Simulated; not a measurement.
# Br8Ta2, PBE: a self-consistent calculation at fixed positions

Program: an electronic-structure code (development build), plane waves with its own PAW datasets. The cell is a slab in vacuum. It was generated, and needn't be a real material.

## Input

Lengths are in Å, energies in eV and positions fractional. Keys for the starting density, mixing and convergence are left out.

```yaml
crystal:
  lattice:
    - [12.600733, 0.0, 0.0]
    - [-0.610642, -7.012209, 0.0]
    - [0.0, 0.0, 17.66034452]
  atoms:
    - { symbol: Br, position: [0.913407, 0.163874, 0.44409317] }
    - { symbol: Br, position: [0.591618, 0.629855, 0.55498539] }
    - { symbol: Br, position: [0.098102, 0.568731, 0.55590683] }
    - { symbol: Br, position: [0.421674, 0.199133, 0.48440648] }
    - { symbol: Br, position: [0.845483, 0.655879, 0.46085246] }
    - { symbol: Br, position: [0.138775, 0.106639, 0.54674503] }
    - { symbol: Br, position: [0.627586, 0.090467, 0.5401261] }
    - { symbol: Br, position: [0.311164, 0.670789, 0.44777325] }
    - { symbol: Ta, position: [0.984119, 0.870665, 0.51598063] }
    - { symbol: Ta, position: [0.477497, 0.891622, 0.49413815] }
kpoints:
  mp_grid: { grid: [2, 3, 1], shift: [0.0, 0.0, 0.0] }
magnetization:
  spin_polarized: false
scf:
  occupations: { method: fermi_dirac }
hamiltonian:
  pseudopotentials: { kind: paw }
  xc: pbe
basis:
  ecutwfc: 420
```

## Result

- Free energy: -42133.0085 eV per cell, -4213.3009 eV per atom (its zero depends on the PAW datasets)
- Energy extrapolated to zero smearing: -42132.8692 eV per cell
- Valence electrons: 82
- k-points at the start of the run: 4
- Spin: not polarised

Electrons near each atom are the smooth valence density's integral over a sphere (radii in Å: Br 1.40, Ta 1.40). The spheres may overlap, only waves up to 11 Å⁻¹ are summed, and the values aren't ionic charges.

| Atom | Electrons |
|---|---|
| Br 1 | 6.01 |
| Br 2 | 6.02 |
| Br 3 | 5.98 |
| Br 4 | 6.17 |
| Br 5 | 6.09 |
| Br 6 | 6.06 |
| Br 7 | 6.17 |
| Br 8 | 6.01 |
| Ta 9 | 10.81 |
| Ta 10 | 10.99 |

Long-wave Fourier components of the smooth valence density, as its integral over the cell times exp(-iG·r), in electrons:

| h k l | d, Å | Re | Im |
|---|---|---|---|
| 0 0 1 | 17.660 | -77.5 | 2.28 |
| 1 0 0 | 12.553 | 0.69 | -1.45 |
| 1 0 1 | 10.232 | 0.12 | 1.52 |
| 1 0 -1 | 10.232 | -0.69 | 1.17 |
| 0 0 2 | 8.830 | 65.2 | -4.01 |
| 1 0 2 | 7.222 | -1.44 | -1.57 |
| 1 0 -2 | 7.222 | -0.09 | -0.60 |
| 0 1 0 | 7.012 | 15.1 | 14.3 |
| 0 1 1 | 6.517 | -15.4 | -13.5 |
| 0 1 -1 | 6.517 | -14.5 | -13.9 |
| 1 -1 0 | 6.361 | -1.75 | 0.44 |
| 2 0 0 | 6.277 | 23.3 | 2.06 |
| 1 -1 1 | 5.985 | 3.27 | 1.87 |
| 1 -1 -1 | 5.985 | 0.07 | -1.70 |

This state isn't known to be the ground state.
